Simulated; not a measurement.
# YbMn2Sb2, PBE with spin-orbit coupling: a self-consistent calculation at fixed positions

Program: an electronic-structure code (development build), plane waves with its own PAW datasets. The cell matches entry 1525187 of the Crystallography Open Database, at 1.046 times its volume per atom.

## Input

Lengths are in Å, energies in eV and positions fractional. Keys for the starting density, mixing and convergence are left out.

```yaml
crystal:
  lattice:
    - [4.589683, 0.0, 0.0]
    - [-2.294841, 3.974785, 0.0]
    - [0.0, 0.0, 7.550343]
  atoms:
    - { symbol: Yb, position: [0.0, 0.0, 0.0] }
    - { symbol: Mn, position: [0.3333, 0.6667, 0.62] }
    - { symbol: Mn, position: [0.6667, 0.3333, 0.38] }
    - { symbol: Sb, position: [0.3333, 0.6667, 0.26] }
    - { symbol: Sb, position: [0.6667, 0.3333, 0.74] }
kpoints:
  mp_grid: { grid: [5, 5, 3], shift: [0.0, 0.0, 0.0] }
magnetization:
  noncollinear: true
  spin_orbit: true
scf:
  occupations: { method: fermi_dirac, width: 0.0292 }
hamiltonian:
  pseudopotentials: { kind: paw_fr }
  xc: pbe
basis:
  ecutwfc: 420
```

## Result

- Free energy: -34580.5966 eV per cell, -6916.1193 eV per atom (its zero depends on the PAW datasets)
- Energy extrapolated to zero smearing: -34580.5716 eV per cell
- Valence electrons: 84
- k-points at the start of the run: 24
- Spin: spinor wavefunctions, with every site's spin moment under 0.01 μB

Electrons near each atom are the smooth valence density's integral over a sphere (radii in Å: Yb 1.40, Mn 1.40, Sb 1.40). The spheres may overlap, only waves up to 11 Å⁻¹ are summed, and the values aren't ionic charges.

| Atom | Electrons |
|---|---|
| Yb 1 | 21.89 |
| Mn 2 | 14.09 |
| Mn 3 | 14.09 |
| Sb 4 | 13.16 |
| Sb 5 | 13.16 |

Long-wave Fourier components of the smooth valence density, as its integral over the cell times exp(-iG·r), in electrons:

| h k l | d, Å | Re | Im |
|---|---|---|---|
| 0 0 1 | 7.550 | -0.02 | 0.00 |
| 0 1 0 | 3.975 | -3.99 | 0.00 |
| 1 0 0 | 3.975 | -3.99 | 0.00 |
| 1 -1 0 | 3.975 | -4.02 | 0.00 |
| 0 0 2 | 3.775 | -0.95 | 0.00 |
| 0 1 1 | 3.517 | 30.5 | 0.00 |
| 0 1 -1 | 3.517 | 22.8 | 0.00 |
| 1 0 1 | 3.517 | 22.8 | 0.00 |
| 1 0 -1 | 3.517 | 30.5 | 0.00 |
| 1 -1 1 | 3.517 | 30.5 | 0.00 |
| 1 -1 -1 | 3.517 | 22.8 | 0.00 |
| 0 1 2 | 2.737 | 38.1 | 0.00 |
| 0 1 -2 | 2.737 | 7.99 | 0.00 |
| 1 0 2 | 2.737 | 7.99 | 0.00 |

A later search on this cell and these settings reached a state 659 meV per atom lower, so the state above isn't the ground state.
